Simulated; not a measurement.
# HgSiO4, PBE: a self-consistent calculation at fixed positions

Program: an electronic-structure code (development build), plane waves with its own PAW datasets. The cell is a known structure type with other elements put in, at an estimated volume. It was generated, and needn't be a real material.

## Input

Lengths are in Å, energies in eV and positions fractional. Keys for the starting density, mixing and convergence are left out.

```yaml
crystal:
  lattice:
    - [0.0, 4.836983, 0.0]
    - [4.836983, 0.0, 0.0]
    - [2.418491, 2.418491, -3.707014]
  atoms:
    - { symbol: Hg, position: [0.0, 0.0, 0.0] }
    - { symbol: Si, position: [0.75, 0.25, 0.5] }
    - { symbol: O, position: [0.391, 0.269, 0.738] }
    - { symbol: O, position: [0.731, 0.129, 0.262] }
    - { symbol: O, position: [0.871, 0.993, 0.738] }
    - { symbol: O, position: [0.007, 0.609, 0.262] }
kpoints:
  mp_grid: { grid: [5, 5, 5], shift: [0.0, 0.0, 0.0] }
magnetization:
  spin_polarized: false
scf:
  occupations: { method: fermi_dirac }
  lower_state_search: "off"
hamiltonian:
  pseudopotentials: { kind: paw }
  xc: pbe
basis:
  ecutwfc: 420
```

## Result

- Free energy: -16706.5751 eV per cell, -2784.4292 eV per atom (its zero depends on the PAW datasets)
- Energy extrapolated to zero smearing: -16706.4579 eV per cell
- Valence electrons: 48
- k-points at the start of the run: 21
- Spin: not polarised

Electrons near each atom are the smooth valence density's integral over a sphere (radii in Å: Hg 1.40, Si 1.40, O 0.95). The spheres may overlap, only waves up to 11 Å⁻¹ are summed, and the values aren't ionic charges.

| Atom | Electrons |
|---|---|
| Hg 1 | 21.20 |
| Si 2 | 7.74 |
| O 3 | 6.04 |
| O 4 | 6.04 |
| O 5 | 6.04 |
| O 6 | 6.04 |

Long-wave Fourier components of the smooth valence density, as its integral over the cell times exp(-iG·r), in electrons:

| h k l | d, Å | Re | Im |
|---|---|---|---|
| 0 1 0 | 4.051 | 19.0 | -7.12 |
| 1 0 0 | 4.051 | 19.0 | 7.12 |
| 0 1 1 | 4.051 | 19.0 | 7.12 |
| 1 0 1 | 4.051 | 19.0 | -7.12 |
| 0 0 1 | 3.707 | 11.1 | 0.00 |
| 1 1 1 | 3.420 | 11.4 | 0.00 |
| 1 -1 0 | 3.420 | 11.4 | 0.00 |
| 1 1 0 | 2.514 | 11.0 | 12.0 |
| 1 1 2 | 2.514 | 11.0 | -12.0 |
| 1 -1 1 | 2.514 | 11.0 | 12.0 |
| 1 -1 -1 | 2.514 | 11.0 | -12.0 |
| 0 2 1 | 2.418 | 1.72 | 0.00 |
| 2 0 1 | 2.418 | 1.72 | 0.00 |
| 0 1 2 | 2.201 | 5.75 | 2.81 |

This state isn't known to be the ground state.
